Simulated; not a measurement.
# KRh2P2, revPBE with spin-orbit coupling: a self-consistent calculation at fixed positions

Program: an electronic-structure code (development build), plane waves with its own PAW datasets. The cell is strained, with displaced atoms. It was generated, and needn't be a real material.

## Input

Lengths are in Å, energies in eV and positions fractional. Keys for the starting density, mixing and convergence are left out.

```yaml
crystal:
  lattice:
    - [0.036965, 3.713075, 0.016412]
    - [3.732692, 0.036965, -0.027193]
    - [1.930288, 1.847584, -6.423699]
  atoms:
    - { symbol: K, position: [0.038156, 0.008693, 0.990111] }
    - { symbol: Rh, position: [0.746148, 0.256915, 0.507825], spin: 1, spin_axis: [0.27745, 0.26556, -0.92331] }
    - { symbol: Rh, position: [0.276243, 0.761142, 0.494997], spin: 1, spin_axis: [0.27745, 0.26556, -0.92331] }
    - { symbol: P, position: [0.37444, 0.36926, 0.301737] }
    - { symbol: P, position: [0.641821, 0.648757, 0.705099] }
kpoints:
  mp_grid: { grid: [5, 5, 3], shift: [0.5, 0.0, 0.0] }
magnetization:
  noncollinear: true
  spin_orbit: true
scf:
  occupations: { method: fermi_dirac }
hamiltonian:
  pseudopotentials: { kind: paw_fr }
  xc: revpbe
basis:
  ecutwfc: 420
```

## Result

- Free energy: -15879.7035 eV per cell, -3175.9407 eV per atom (its zero depends on the PAW datasets)
- Energy extrapolated to zero smearing: -15879.6862 eV per cell
- Valence electrons: 53
- k-points at the start of the run: 75
- Spin: spinor wavefunctions, with every site's spin moment under 0.01 μB

Electrons near each atom are the smooth valence density's integral over a sphere (radii in Å: K 1.40, Rh 1.40, P 1.39). The spheres may overlap, only waves up to 11 Å⁻¹ are summed, and the values aren't ionic charges.

| Atom | Electrons |
|---|---|
| K 1 | 7.90 |
| Rh 2 | 16.99 |
| Rh 3 | 17.00 |
| P 4 | 5.32 |
| P 5 | 5.28 |

Long-wave Fourier components of the smooth valence density, as its integral over the cell times exp(-iG·r), in electrons:

| h k l | d, Å | Re | Im |
|---|---|---|---|
| 0 0 1 | 6.418 | -25.2 | 0.80 |
| 0 1 1 | 3.598 | 3.79 | 0.21 |
| 1 0 0 | 3.575 | 0.03 | -1.05 |
| 0 1 0 | 3.570 | 2.96 | -0.15 |
| 1 0 1 | 3.558 | 4.51 | -0.95 |
| 0 0 2 | 3.209 | 24.3 | 0.41 |
| 0 1 2 | 2.833 | 6.32 | 0.14 |
| 1 0 -1 | 2.816 | 10.0 | -1.65 |
| 0 1 -1 | 2.792 | 6.31 | -0.59 |
| 1 0 2 | 2.792 | 7.21 | -0.79 |
| 1 1 1 | 2.659 | -12.0 | 1.22 |
| 1 -1 0 | 2.606 | -11.9 | -0.53 |
| 1 1 2 | 2.460 | 20.6 | -3.10 |
| 1 1 0 | 2.453 | 21.0 | -3.36 |

This state isn't known to be the ground state.
